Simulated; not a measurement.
# CrNi, PBE: a self-consistent calculation at fixed positions

Program: an electronic-structure code (development build), plane waves with its own PAW datasets. The cell is a known structure type with other elements put in, at an estimated volume, with no exact symmetry. It was generated, and needn't be a real material.

## Input

Lengths are in Å, energies in eV and positions fractional. Keys for the starting density, mixing and convergence are left out.

```yaml
crystal:
  lattice:
    - [2.87464427, -0.05098716, 0.02413403]
    - [-0.04301515, 2.72609405, 0.08155226]
    - [8.598e-05, -0.0572008, 2.91273195]
  atoms:
    - { symbol: Cr, position: [0.993650729, 0.988840863, 0.984245763], spin: 2.03, spin_axis: [0.0, 0.0, 1.0] }
    - { symbol: Ni, position: [0.490058994, 0.46748223, 0.513888773], spin: 1.35, spin_axis: [0.86603, 0.0, -0.5] }
kpoints:
  mp_grid: { grid: [6, 7, 6], shift: [0.5, 0.5, 0.0] }
magnetization:
  noncollinear: true
  spin_orbit: false
scf:
  occupations: { method: fermi_dirac, width: 0.0309 }
hamiltonian:
  pseudopotentials: { kind: paw }
  xc: pbe
basis:
  ecutwfc: 420
```

## Result

The moments were held by a constraint that the input above leaves out: spin_locking {"lock_directions": true}.

- Free energy: -9216.7828 eV per cell, -4608.3914 eV per atom (its zero depends on the PAW datasets)
- Energy extrapolated to zero smearing: -9216.7778 eV per cell
- Valence electrons: 32
- k-points at the start of the run: 126
- Spin: spinor wavefunctions
- Total spin moment of the cell: about (0.0, 0.0, 2.1) μB

Electrons near each atom are the smooth valence density's integral over a sphere (radii in Å: Cr 1.40, Ni 1.38). The spheres may overlap, only waves up to 11 Å⁻¹ are summed, and the values aren't ionic charges. The spin moments are the program's own, under a smooth weight round each atom that overlaps its neighbours', so an atom can show some of a neighbour's spin and they needn't add up to the total.

| Atom | Electrons | Spin moment (x, y, z), μB |
|---|---|---|
| Cr 1 | 13.69 | 0.00, 0.00, 1.85 |
| Ni 2 | 18.09 | 0.00, 0.00, 0.12 |

Long-wave Fourier components of the smooth valence density, as its integral over the cell times exp(-iG·r), in electrons:

| h k l | d, Å | Re | Im |
|---|---|---|---|
| 0 0 1 | 2.913 | -4.22 | 2.09 |
| 1 0 0 | 2.873 | -4.20 | -0.47 |
| 0 1 0 | 2.726 | -3.96 | -2.03 |
| 1 0 1 | 2.055 | 17.4 | 0.67 |
| 1 0 -1 | 2.036 | 17.1 | 1.18 |
| 1 -1 0 | 2.011 | 17.0 | -1.68 |
| 0 1 1 | 2.001 | 16.8 | 2.32 |
| 0 1 -1 | 1.980 | 16.4 | 2.79 |
| 1 1 0 | 1.946 | 16.1 | 3.38 |
| 1 -1 -1 | 1.656 | -3.51 | -0.20 |
| 1 -1 1 | 1.654 | -3.27 | 2.33 |
| 1 1 1 | 1.628 | -3.42 | -0.47 |
| 1 1 -1 | 1.608 | -2.90 | -2.86 |
| 0 0 2 | 1.456 | 11.6 | -0.47 |
